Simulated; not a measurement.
# Si2Ir2Nd, PBE: a self-consistent calculation at fixed positions

Program: an electronic-structure code (development build), plane waves with its own PAW datasets. The cell is strained, with displaced atoms. It was generated, and needn't be a real material.

## Input

Lengths are in Å, energies in eV and positions fractional. Keys for the starting density, mixing and convergence are left out.

```yaml
crystal:
  lattice:
    - [-0.062844, 4.192653, -0.05089]
    - [4.070864, -0.062844, -0.103521]
    - [2.132168, 2.127906, -5.16237]
  atoms:
    - { symbol: Si, position: [0.37731, 0.371599, 0.258017] }
    - { symbol: Si, position: [0.637521, 0.619239, 0.748018] }
    - { symbol: Ir, position: [0.759774, 0.27447, 0.506372] }
    - { symbol: Ir, position: [0.259656, 0.738403, 0.499277] }
    - { symbol: Nd, position: [0.01823, 0.996637, 0.999928] }
kpoints:
  mp_grid: { grid: [5, 5, 4], shift: [0.0, 0.0, 0.5] }
magnetization:
  spin_polarized: false
scf:
  occupations: { method: fermi_dirac }
  lower_state_search: "off"
hamiltonian:
  pseudopotentials: { kind: paw }
  xc: pbe
basis:
  ecutwfc: 420
```

## Result

- Free energy: -32476.5974 eV per cell, -6495.3195 eV per atom (its zero depends on the PAW datasets)
- Energy extrapolated to zero smearing: -32476.3025 eV per cell
- Valence electrons: 56
- k-points at the start of the run: 50
- Spin: not polarised

Electrons near each atom are the smooth valence density's integral over a sphere (radii in Å: Si 1.40, Ir 1.40, Nd 1.40). The spheres may overlap, only waves up to 11 Å⁻¹ are summed, and the values aren't ionic charges.

| Atom | Electrons |
|---|---|
| Si 1 | 3.93 |
| Si 2 | 3.96 |
| Ir 3 | 16.23 |
| Ir 4 | 16.23 |
| Nd 5 | 11.55 |

Long-wave Fourier components of the smooth valence density, as the integral over the cell of the density times exp(-iG·r), in electrons:

| h k l | d, Å | Re | Im |
|---|---|---|---|
| 0 0 1 | 5.079 | -17.7 | 0.50 |
| 1 0 1 | 3.909 | 5.35 | -0.77 |
| 0 1 1 | 3.843 | 9.32 | -0.03 |
| 1 0 0 | 3.839 | 5.94 | -0.86 |
| 0 1 0 | 3.709 | 3.07 | 0.21 |
| 1 -1 0 | 2.965 | -11.2 | -0.64 |
| 1 1 1 | 2.873 | -10.8 | 1.63 |
| 0 1 2 | 2.670 | 3.89 | 0.33 |
| 1 0 2 | 2.667 | 7.37 | -0.80 |
| 1 0 -1 | 2.601 | 6.64 | -0.66 |
| 1 -1 -1 | 2.582 | 21.7 | -0.74 |
| 1 1 2 | 2.560 | 21.3 | -2.73 |
| 0 0 2 | 2.539 | 20.1 | -0.53 |
| 1 -1 1 | 2.539 | 21.4 | -1.30 |

This state isn't known to be the ground state. Spin polarisation was switched off, and a magnetic state may lie much lower.
